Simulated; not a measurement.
# Pb3O8V2, r2SCAN: a self-consistent calculation at fixed positions

Program: an electronic-structure code (development build), plane waves with its own PAW datasets. The cell is strained, with displaced atoms. It was generated, and needn't be a real material.

## Input

Lengths are in Å, energies in eV and positions fractional. Keys for the starting density, mixing and convergence are left out.

```yaml
crystal:
  lattice:
    - [7.28849682, -0.18679645, -0.05436055]
    - [4.92582718, 5.17913141, -0.03229192]
    - [4.96948758, 2.05072256, 5.07489184]
  atoms:
    - { symbol: Pb, position: [0.00364984, 0.99554137, 0.01032678] }
    - { symbol: O, position: [0.32479993, 0.32394565, 0.35314975] }
    - { symbol: O, position: [0.67006182, 0.65980652, 0.65324413] }
    - { symbol: O, position: [0.28796894, 0.25796485, 0.77076329] }
    - { symbol: O, position: [0.75968947, 0.27906154, 0.28907467] }
    - { symbol: O, position: [0.2949669, 0.7446051, 0.26748322] }
    - { symbol: O, position: [0.71344063, 0.71008355, 0.25006482] }
    - { symbol: O, position: [0.7146493, 0.23130095, 0.72437575] }
    - { symbol: O, position: [0.23747403, 0.71108663, 0.72936258] }
    - { symbol: Pb, position: [0.19755448, 0.21689181, 0.19886772] }
    - { symbol: Pb, position: [0.78147455, 0.79038419, 0.80736607] }
    - { symbol: V, position: [0.40230192, 0.40904817, 0.43112452] }
    - { symbol: V, position: [0.58466357, 0.60551155, 0.57938382] }
kpoints:
  mp_grid: { grid: [4, 4, 4], shift: [0.0, 0.5, 0.0] }
magnetization:
  spin_polarized: false
scf:
  occupations: { method: fermi_dirac, width: 0.0104 }
  lower_state_search: "off"
hamiltonian:
  pseudopotentials: { kind: paw }
  xc: r2scan
basis:
  ecutwfc: 500
```

## Result

- Free energy: -46146.9107 eV per cell, -3549.7624 eV per atom (its zero depends on the PAW datasets)
- Energy extrapolated to zero smearing: -46146.9107 eV per cell
- Valence electrons: 116
- k-points at the start of the run: 32
- Spin: not polarised

Electrons near each atom are the smooth valence density's integral over a sphere (radii in Å: Pb 1.40, O 0.95, V 1.40). The spheres may overlap, only waves up to 11 Å⁻¹ are summed, and the values aren't ionic charges.

| Atom | Electrons |
|---|---|
| Pb 1 | 11.67 |
| O 2 | 5.90 |
| O 3 | 6.31 |
| O 4 | 5.71 |
| O 5 | 5.67 |
| O 6 | 5.77 |
| O 7 | 5.73 |
| O 8 | 5.64 |
| O 9 | 5.69 |
| Pb 10 | 11.71 |
| Pb 11 | 11.71 |
| V 12 | 15.49 |
| V 13 | 16.17 |

Long-wave Fourier components of the smooth valence density, as its integral over the cell times exp(-iG·r), in electrons:

| h k l | d, Å | Re | Im |
|---|---|---|---|
| 1 1 1 | 6.405 | -7.43 | -0.95 |
| 0 0 1 | 5.110 | -10.5 | -0.04 |
| 1 0 0 | 4.984 | -11.3 | -0.57 |
| 0 1 0 | 4.878 | -10.6 | 0.39 |
| 1 0 1 | 4.564 | 9.86 | -2.72 |
| 1 1 0 | 4.559 | 4.95 | -1.17 |
| 0 1 1 | 4.525 | 9.40 | 1.22 |
| 1 1 2 | 3.598 | -8.14 | -1.14 |
| 2 1 1 | 3.526 | -6.71 | -1.02 |
| 1 2 1 | 3.434 | -7.17 | 0.29 |
| 2 2 2 | 3.203 | -15.8 | 0.20 |
| 2 1 2 | 3.120 | 28.7 | 0.48 |
| 1 2 2 | 3.069 | 30.7 | -4.47 |
| 2 2 1 | 3.062 | 28.1 | -0.48 |

This state isn't known to be the ground state.
